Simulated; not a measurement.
# Mn4Bi4, PBE: a self-consistent calculation at fixed positions

Program: an electronic-structure code (development build), plane waves with its own PAW datasets. The cell is disordered. It was generated, and needn't be a real material.

## Input

Lengths are in Å, energies in eV and positions fractional. Keys for the starting density, mixing and convergence are left out.

```yaml
crystal:
  lattice:
    - [5.212024, 0.841386, -0.297939]
    - [-0.164625, 6.427233, 0.872503]
    - [-0.238502, -0.50589, 6.260328]
  atoms:
    - { symbol: Mn, position: [0.945102, 0.524758, 0.697417], spin: 4.5 }
    - { symbol: Mn, position: [0.923178, 0.112871, 0.506935], spin: 4.5 }
    - { symbol: Mn, position: [0.618202, 0.979825, 0.128949], spin: -4.5 }
    - { symbol: Mn, position: [0.36937, 0.8427, 0.727071], spin: -4.5 }
    - { symbol: Bi, position: [0.539789, 0.432252, 0.976726] }
    - { symbol: Bi, position: [0.081986, 0.195035, 0.065706] }
    - { symbol: Bi, position: [0.070954, 0.658819, 0.147095] }
    - { symbol: Bi, position: [0.402274, 0.355305, 0.485817] }
kpoints:
  mp_grid: { grid: [4, 3, 3], shift: [0.0, 0.0, 0.0] }
magnetization:
  spin_polarized: true
scf:
  occupations: { method: fermi_dirac }
hamiltonian:
  pseudopotentials: { kind: paw }
  xc: pbe
basis:
  ecutwfc: 420
```

## Result

- Free energy: -65174.9466 eV per cell, -8146.8683 eV per atom (its zero depends on the PAW datasets)
- Energy extrapolated to zero smearing: -65174.8268 eV per cell
- Valence electrons: 120
- k-points at the start of the run: 19
- Spin: collinear
- Total spin moment of the cell: about -0.3 μB

Electrons near each atom are the smooth valence density's integral over a sphere (radii in Å: Mn 1.40, Bi 1.40). The spheres may overlap, only waves up to 11 Å⁻¹ are summed, and the values aren't ionic charges. The spin moments are the program's own, from other spheres that don't overlap.

| Atom | Electrons | Spin moment, μB |
|---|---|---|
| Mn 1 | 13.90 | 3.96 |
| Mn 2 | 13.84 | 4.07 |
| Mn 3 | 13.92 | -3.95 |
| Mn 4 | 13.76 | -4.20 |
| Bi 5 | 12.91 | -0.01 |
| Bi 6 | 12.92 | 0.00 |
| Bi 7 | 12.86 | 0.01 |
| Bi 8 | 12.85 | -0.04 |

Long-wave Fourier components of the smooth valence density, as the integral over the cell of the density times exp(-iG·r), in electrons:

| h k l | d, Å | Re | Im |
|---|---|---|---|
| 0 1 0 | 6.422 | -4.14 | -10.3 |
| 0 0 1 | 6.235 | 8.56 | 2.59 |
| 1 0 0 | 5.212 | 5.20 | -5.01 |
| 0 1 1 | 4.637 | -8.80 | -3.68 |
| 1 1 0 | 4.336 | 0.63 | 2.73 |
| 0 1 -1 | 4.326 | 6.28 | 18.1 |
| 1 0 -1 | 4.245 | -10.9 | 3.50 |
| 1 -1 0 | 3.809 | -8.85 | 8.37 |
| 1 0 1 | 3.791 | -2.95 | -0.82 |
| 1 1 -1 | 3.643 | -30.1 | -3.42 |
| 1 1 1 | 3.482 | 14.0 | 0.99 |
| 1 -1 -1 | 3.447 | -12.5 | 7.70 |
| 0 2 0 | 3.211 | 11.5 | 0.11 |
| 0 0 2 | 3.117 | 10.8 | -30.9 |

This state isn't known to be the ground state.
